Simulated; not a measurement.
# Zr2Si2O20Lu2Ru2Ba4, r2SCAN: a self-consistent calculation at fixed positions

Program: an electronic-structure code (development build), plane waves with its own PAW datasets. The cell is a stack of two films. It was generated, and needn't be a real material.

## Input

Lengths are in Å, energies in eV and positions fractional. Keys for the starting density, mixing and convergence are left out.

```yaml
crystal:
  lattice:
    - [5.859706, 0.100877, -0.123827]
    - [-2.608143, 5.247408, -0.00167]
    - [-0.328164, -0.175398, 15.504161]
  atoms:
    - { symbol: Zr, position: [0.134114, 0.899701, 0.184603] }
    - { symbol: Zr, position: [0.663152, 0.87718, 0.023197] }
    - { symbol: Si, position: [0.63136, 0.349555, 0.187199] }
    - { symbol: Si, position: [0.118332, 0.377528, 0.033964] }
    - { symbol: O, position: [0.362051, 0.759563, 0.269531] }
    - { symbol: O, position: [0.386274, 0.252959, 0.238063] }
    - { symbol: O, position: [0.011528, 0.045647, 0.080257] }
    - { symbol: O, position: [0.584885, 0.101306, 0.114018] }
    - { symbol: O, position: [0.912062, 0.456477, 0.235876] }
    - { symbol: O, position: [0.224612, 0.629513, 0.075327] }
    - { symbol: O, position: [0.694491, 0.607874, 0.117442] }
    - { symbol: O, position: [0.918589, 0.944757, 0.277817] }
    - { symbol: Lu, position: [0.540865, 0.562205, 0.611097] }
    - { symbol: Lu, position: [0.172756, 0.845632, 0.933459] }
    - { symbol: O, position: [0.024158, 0.031972, 0.377506] }
    - { symbol: O, position: [0.654529, 0.391004, 0.700935] }
    - { symbol: O, position: [0.868878, 0.745506, 0.528777] }
    - { symbol: O, position: [0.534896, 0.02372, 0.846475] }
    - { symbol: O, position: [0.348245, 0.751722, 0.516352] }
    - { symbol: O, position: [0.01889, 0.08604, 0.8696] }
    - { symbol: O, position: [0.509515, 0.023648, 0.380184] }
    - { symbol: O, position: [0.198052, 0.376365, 0.70081] }
    - { symbol: O, position: [0.995449, 0.528641, 0.376567] }
    - { symbol: O, position: [0.691776, 0.859574, 0.702473] }
    - { symbol: O, position: [0.334215, 0.187313, 0.522153] }
    - { symbol: O, position: [0.992778, 0.525495, 0.848023] }
    - { symbol: Ru, position: [0.161112, 0.898344, 0.450264] }
    - { symbol: Ru, position: [0.832684, 0.170593, 0.773039] }
    - { symbol: Ba, position: [0.563751, 0.566648, 0.381346] }
    - { symbol: Ba, position: [0.135027, 0.866093, 0.693] }
    - { symbol: Ba, position: [0.825148, 0.208854, 0.520185] }
    - { symbol: Ba, position: [0.509989, 0.540464, 0.847537] }
kpoints:
  mp_grid: { grid: [4, 4, 2], shift: [0.0, 0.0, 0.5] }
magnetization:
  spin_polarized: false
scf:
  occupations: { method: fermi_dirac, width: 0.0199 }
  lower_state_search: "off"
hamiltonian:
  pseudopotentials: { kind: paw }
  xc: r2scan
basis:
  ecutwfc: 500
```

## Result

- Free energy: -86176.2388 eV per cell, -2693.0075 eV per atom (its zero depends on the PAW datasets)
- Energy extrapolated to zero smearing: -86176.2202 eV per cell
- Valence electrons: 274
- k-points at the start of the run: 16
- Spin: not polarised

Electrons near each atom are the smooth valence density's integral over a sphere (radii in Å: Zr 1.40, Si 1.40, O 0.95, Lu 1.40, Ru 1.40, Ba 1.40). The spheres may overlap, only waves up to 11 Å⁻¹ are summed, and the values aren't ionic charges.

| Atom | Electrons |
|---|---|
| Zr 1 | 10.01 |
| Zr 2 | 10.05 |
| Si 3 | 6.55 |
| Si 4 | 5.04 |
| O 5 | 5.40 |
| O 6 | 5.91 |
| O 7 | 5.83 |
| O 8 | 5.74 |
| O 9 | 5.70 |
| O 10 | 5.92 |
| O 11 | 5.73 |
| O 12 | 5.55 |
| Lu 13 | 23.28 |
| Lu 14 | 22.98 |
| O 15 | 5.69 |
| O 16 | 5.69 |
| O 17 | 5.71 |
| O 18 | 5.61 |
| O 19 | 5.67 |
| O 20 | 5.62 |
| O 21 | 5.42 |
| O 22 | 5.57 |
| O 23 | 5.42 |
| O 24 | 5.73 |
| O 25 | 5.70 |
| O 26 | 5.63 |
| Ru 27 | 16.01 |
| Ru 28 | 15.16 |
| Ba 29 | 7.40 |
| Ba 30 | 7.35 |
| Ba 31 | 7.34 |
| Ba 32 | 7.39 |

Long-wave Fourier components of the smooth valence density, as its integral over the cell times exp(-iG·r), in electrons:

| h k l | d, Å | Re | Im |
|---|---|---|---|
| 0 0 1 | 15.491 | -8.60 | 15.3 |
| 0 0 2 | 7.746 | 4.23 | 1.03 |
| 0 1 0 | 5.291 | 21.8 | 35.0 |
| 1 0 0 | 5.288 | 5.66 | -8.50 |
| 0 0 3 | 5.164 | -8.09 | 2.56 |
| 1 0 -1 | 5.079 | 31.3 | 2.93 |
| 0 1 -1 | 5.040 | 13.6 | 17.3 |
| 0 1 1 | 4.974 | 26.9 | -7.94 |
| 1 -1 0 | 4.954 | 8.11 | -19.4 |
| 1 0 1 | 4.933 | 5.08 | -14.2 |
| 1 -1 -1 | 4.752 | -3.51 | -0.82 |
| 1 -1 1 | 4.685 | -41.6 | 11.6 |
| 1 0 -2 | 4.467 | -20.8 | -52.4 |
| 0 1 -2 | 4.413 | 16.2 | 2.11 |

This state isn't known to be the ground state.
